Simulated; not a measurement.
# Sc2Zn4, PBEsol: a self-consistent calculation at fixed positions

Program: an electronic-structure code (development build), plane waves with its own PAW datasets. The cell is a known structure type with other elements put in, then strained and with its atoms displaced. It was generated, and needn't be a real material.

## Input

Lengths are in Å, energies in eV and positions fractional. Keys for the starting density, mixing and convergence are left out.

```yaml
crystal:
  lattice:
    - [0.016752, 3.515733, 3.678418]
    - [3.839059, -0.00632, 3.70149]
    - [3.872251, 3.571997, -0.039512]
  atoms:
    - { symbol: Sc, position: [0.017654, 0.042724, 0.944927] }
    - { symbol: Sc, position: [0.294239, 0.22172, 0.247547] }
    - { symbol: Zn, position: [0.627698, 0.573994, 0.608179] }
    - { symbol: Zn, position: [0.164836, 0.627693, 0.540635] }
    - { symbol: Zn, position: [0.596227, 0.644579, 0.108882] }
    - { symbol: Zn, position: [0.613374, 0.198149, 0.640679] }
kpoints:
  mp_grid: { grid: [4, 4, 4], shift: [0.5, 0.0, 0.0] }
magnetization:
  spin_polarized: false
scf:
  occupations: { method: fermi_dirac }
  lower_state_search: "off"
hamiltonian:
  pseudopotentials: { kind: paw }
  xc: pbesol
basis:
  ecutwfc: 420
```

## Result

- Free energy: -17346.2266 eV per cell, -2891.0378 eV per atom (its zero depends on the PAW datasets)
- Energy extrapolated to zero smearing: -17346.1554 eV per cell
- Valence electrons: 70
- k-points at the start of the run: 32
- Spin: not polarised

Electrons near each atom are the smooth valence density's integral over a sphere (radii in Å: Sc 1.40, Zn 1.40). The spheres may overlap, only waves up to 11 Å⁻¹ are summed, and the values aren't ionic charges.

| Atom | Electrons |
|---|---|
| Sc 1 | 9.51 |
| Sc 2 | 9.52 |
| Zn 3 | 11.90 |
| Zn 4 | 11.60 |
| Zn 5 | 11.51 |
| Zn 6 | 11.96 |

Long-wave Fourier components of the smooth valence density, as its integral over the cell times exp(-iG·r), in electrons:

| h k l | d, Å | Re | Im |
|---|---|---|---|
| 0 0 1 | 4.317 | -8.23 | 4.84 |
| 0 1 0 | 4.267 | -9.48 | -0.11 |
| 1 1 1 | 4.255 | -7.83 | -2.57 |
| 1 0 0 | 4.228 | -11.7 | 2.06 |
| 0 1 1 | 3.847 | 14.0 | -0.24 |
| 1 1 0 | 3.709 | 8.91 | -2.60 |
| 1 0 1 | 3.546 | -4.59 | 2.89 |
| 1 0 -1 | 2.676 | 12.6 | 1.17 |
| 1 2 1 | 2.665 | 16.0 | 2.15 |
| 1 1 2 | 2.625 | 8.42 | -3.26 |
| 1 -1 0 | 2.590 | 10.8 | -3.95 |
| 0 1 -1 | 2.586 | 9.16 | -0.17 |
| 2 1 1 | 2.542 | 9.81 | -6.22 |
| 0 1 2 | 2.309 | 1.01 | 25.0 |

This state isn't known to be the ground state.
